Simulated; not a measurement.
# Bi4C4, PBE: a self-consistent calculation at fixed positions

Program: an electronic-structure code (development build), plane waves with its own PAW datasets. The cell is a known structure type with other elements put in, at an estimated volume. It was generated, and needn't be a real material.

## Input

Lengths are in Å, energies in eV and positions fractional. Keys for the starting density, mixing and convergence are left out.

```yaml
crystal:
  lattice:
    - [6.473421, 0.0, 0.0]
    - [0.0, 5.847875, 0.0]
    - [0.0, 0.0, 3.411079]
  atoms:
    - { symbol: Bi, position: [0.16, 0.0, 0.25] }
    - { symbol: Bi, position: [0.84, 0.0, 0.75] }
    - { symbol: Bi, position: [0.66, 0.5, 0.75] }
    - { symbol: Bi, position: [0.34, 0.5, 0.25] }
    - { symbol: C, position: [0.63, 0.2, 0.25] }
    - { symbol: C, position: [0.37, 0.8, 0.75] }
    - { symbol: C, position: [0.13, 0.3, 0.75] }
    - { symbol: C, position: [0.87, 0.7, 0.25] }
kpoints:
  mp_grid: { grid: [3, 3, 5], shift: [0.0, 0.5, 0.0] }
magnetization:
  spin_polarized: false
scf:
  occupations: { method: fermi_dirac }
  lower_state_search: "off"
hamiltonian:
  pseudopotentials: { kind: paw }
  xc: pbe
basis:
  ecutwfc: 420
```

## Result

- Free energy: -50568.0219 eV per cell, -6321.0027 eV per atom (its zero depends on the PAW datasets)
- Energy extrapolated to zero smearing: -50567.9478 eV per cell
- Valence electrons: 76
- k-points at the start of the run: 12
- Spin: not polarised

Electrons near each atom are the smooth valence density's integral over a sphere (radii in Å: Bi 1.40, C 1.06). The spheres may overlap, only waves up to 11 Å⁻¹ are summed, and the values aren't ionic charges.

| Atom | Electrons |
|---|---|
| Bi 1 | 13.09 |
| Bi 2 | 13.09 |
| Bi 3 | 13.09 |
| Bi 4 | 13.09 |
| C 5 | 3.49 |
| C 6 | 3.49 |
| C 7 | 3.49 |
| C 8 | 3.49 |

Long-wave Fourier components of the smooth valence density, as its integral over the cell times exp(-iG·r), in electrons:

| h k l | d, Å | Re | Im |
|---|---|---|---|
| 1 1 0 | 4.339 | 20.0 | 0.00 |
| 1 -1 0 | 4.339 | 20.0 | 0.00 |
| 2 0 0 | 3.237 | -14.9 | 0.00 |
| 1 0 1 | 3.018 | -19.8 | 0.00 |
| 1 0 -1 | 3.018 | 19.8 | 0.00 |
| 0 2 0 | 2.924 | 23.3 | 0.00 |
| 2 1 0 | 2.832 | -8.27 | 0.00 |
| 2 -1 0 | 2.832 | 8.27 | 0.00 |
| 1 1 1 | 2.682 | 5.32 | 0.00 |
| 1 1 -1 | 2.682 | -5.32 | 0.00 |
| 1 -1 1 | 2.682 | -5.32 | 0.00 |
| 1 -1 -1 | 2.682 | 5.32 | 0.00 |
| 1 2 0 | 2.665 | 3.39 | 0.00 |
| 1 -2 0 | 2.665 | -3.39 | 0.00 |

This state isn't known to be the ground state.
